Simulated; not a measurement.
# S2F2Tm2, PBE with spin-orbit coupling: a self-consistent calculation at fixed positions

Program: an electronic-structure code (development build), plane waves with its own PAW datasets. The cell is a known structure type with other elements put in, at an estimated volume. It was generated, and needn't be a real material.

## Input

Lengths are in Å, energies in eV and positions fractional. Keys for the starting density, mixing and convergence are left out.

```yaml
crystal:
  lattice:
    - [3.776, 0.0, 0.0]
    - [0.0, 3.776, 0.0]
    - [0.0, 0.0, 6.756808]
  atoms:
    - { symbol: S, position: [0.25, 0.25, 0.645] }
    - { symbol: S, position: [0.75, 0.75, 0.355] }
    - { symbol: F, position: [0.75, 0.25, 0.0] }
    - { symbol: F, position: [0.25, 0.75, 0.0] }
    - { symbol: Tm, position: [0.25, 0.25, 0.2295], spin: 2, spin_axis: [0.0, 0.0, 1.0] }
    - { symbol: Tm, position: [0.75, 0.75, 0.7705], spin: -2, spin_axis: [0.0, 0.0, 1.0] }
kpoints:
  mp_grid: { grid: [5, 5, 3], shift: [0.0, 0.0, 0.5] }
magnetization:
  noncollinear: true
  spin_orbit: true
scf:
  occupations: { method: fermi_dirac }
hamiltonian:
  pseudopotentials: { kind: paw_fr }
  xc: pbe
basis:
  ecutwfc: 420
```

## Result

- Free energy: -29285.2193 eV per cell, -4880.8699 eV per atom (its zero depends on the PAW datasets)
- Energy extrapolated to zero smearing: -29285.0301 eV per cell
- Valence electrons: 72
- k-points at the start of the run: 13
- Spin: spinor wavefunctions
- Total spin moment of the cell: about (0.0, 0.0, 0.0) μB

Electrons near each atom are the smooth valence density's integral over a sphere (radii in Å: S 1.32, F 0.96, Tm 1.40). The spheres may overlap, only waves up to 11 Å⁻¹ are summed, and the values aren't ionic charges. The spin moments are the program's own, under a smooth weight round each atom that overlaps its neighbours', so an atom can show some of a neighbour's spin and they needn't add up to the total.

| Atom | Electrons | Spin moment (x, y, z), μB |
|---|---|---|
| S 1 | 5.39 | 0.00, 0.00, -0.02 |
| S 2 | 5.39 | 0.00, 0.00, 0.02 |
| F 3 | 6.72 | 0.00, 0.00, 0.00 |
| F 4 | 6.72 | 0.00, 0.00, 0.00 |
| Tm 5 | 20.68 | 0.00, 0.00, 1.33 |
| Tm 6 | 20.68 | 0.00, 0.00, -1.33 |

Long-wave Fourier components of the smooth valence density, as the integral over the cell of the density times exp(-iG·r), in electrons:

| h k l | d, Å | Re | Im |
|---|---|---|---|
| 0 0 1 | 6.757 | 12.3 | 0.00 |
| 0 0 2 | 3.378 | -22.3 | 0.00 |
| 0 1 1 | 3.296 | -27.7 | 0.00 |
| 0 1 -1 | 3.296 | 27.7 | 0.00 |
| 1 0 1 | 3.296 | -27.7 | 0.00 |
| 1 0 -1 | 3.296 | 27.7 | 0.00 |
| 1 1 0 | 2.670 | -23.1 | 0.00 |
| 1 -1 0 | 2.670 | 23.1 | 0.00 |
| 0 1 2 | 2.518 | -10.7 | 0.00 |
| 0 1 -2 | 2.518 | 10.7 | 0.00 |
| 1 0 2 | 2.518 | -10.7 | 0.00 |
| 1 0 -2 | 2.518 | 10.7 | 0.00 |
| 1 1 1 | 2.483 | 8.38 | 0.00 |
| 1 1 -1 | 2.483 | 8.38 | 0.00 |

This state isn't known to be the ground state. An open f shell has many self-consistent states, and a run often ends in a higher one.
